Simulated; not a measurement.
# LaRbO2, r2SCAN: a self-consistent calculation at fixed positions

Program: an electronic-structure code (development build), plane waves with its own PAW datasets. The cell matches entry 1534328 of the Crystallography Open Database, at 0.988 times its volume per atom.

## Input

Lengths are in Å, energies in eV and positions fractional. Keys for the starting density, mixing and convergence are left out.

```yaml
crystal:
  lattice:
    - [3.723691, 0.0, 0.0]
    - [-1.861845, 3.224812, 0.0]
    - [0.0, -2.149871, 6.519864]
  atoms:
    - { symbol: La, position: [0.5, 0.0, 0.5] }
    - { symbol: Rb, position: [0.0, 0.0, 0.0] }
    - { symbol: O, position: [0.22, 0.44, 0.66] }
    - { symbol: O, position: [0.78, 0.56, 0.34] }
kpoints:
  mp_grid: { grid: [6, 6, 3], shift: [0.0, 0.5, 0.0] }
magnetization:
  spin_polarized: false
scf:
  occupations: { method: fermi_dirac }
  lower_state_search: "off"
hamiltonian:
  pseudopotentials: { kind: paw }
  xc: r2scan
basis:
  ecutwfc: 500
```

## Result

- Free energy: -10685.7004 eV per cell, -2671.4251 eV per atom (its zero depends on the PAW datasets)
- Energy extrapolated to zero smearing: -10685.7004 eV per cell
- Valence electrons: 32
- k-points at the start of the run: 33
- Spin: not polarised

Electrons near each atom are the smooth valence density's integral over a sphere (radii in Å: La 1.40, Rb 1.40, O 0.95). The spheres may overlap, only waves up to 11 Å⁻¹ are summed, and the values aren't ionic charges.

| Atom | Electrons |
|---|---|
| La 1 | 8.37 |
| Rb 2 | 7.48 |
| O 3 | 5.69 |
| O 4 | 5.69 |

Long-wave Fourier components of the smooth valence density, as its integral over the cell times exp(-iG·r), in electrons:

| h k l | d, Å | Re | Im |
|---|---|---|---|
| 0 0 1 | 6.520 | -7.57 | 0.00 |
| 0 0 2 | 3.260 | 5.01 | 0.00 |
| 0 1 -1 | 3.182 | 1.84 | 0.00 |
| 1 -1 0 | 3.182 | 1.84 | 0.00 |
| 1 0 0 | 3.182 | 1.84 | 0.00 |
| 0 1 0 | 3.063 | -0.24 | 0.00 |
| 1 -1 1 | 3.063 | -0.24 | 0.00 |
| 1 0 -1 | 3.063 | -0.24 | 0.00 |
| 0 1 -2 | 2.692 | 13.2 | 0.00 |
| 1 -1 -1 | 2.692 | 13.2 | 0.00 |
| 1 0 1 | 2.692 | 13.2 | 0.00 |
| 0 1 1 | 2.488 | 6.63 | 0.00 |
| 1 0 -2 | 2.488 | 6.63 | 0.00 |
| 1 -1 2 | 2.488 | 6.63 | 0.00 |

This state isn't known to be the ground state.
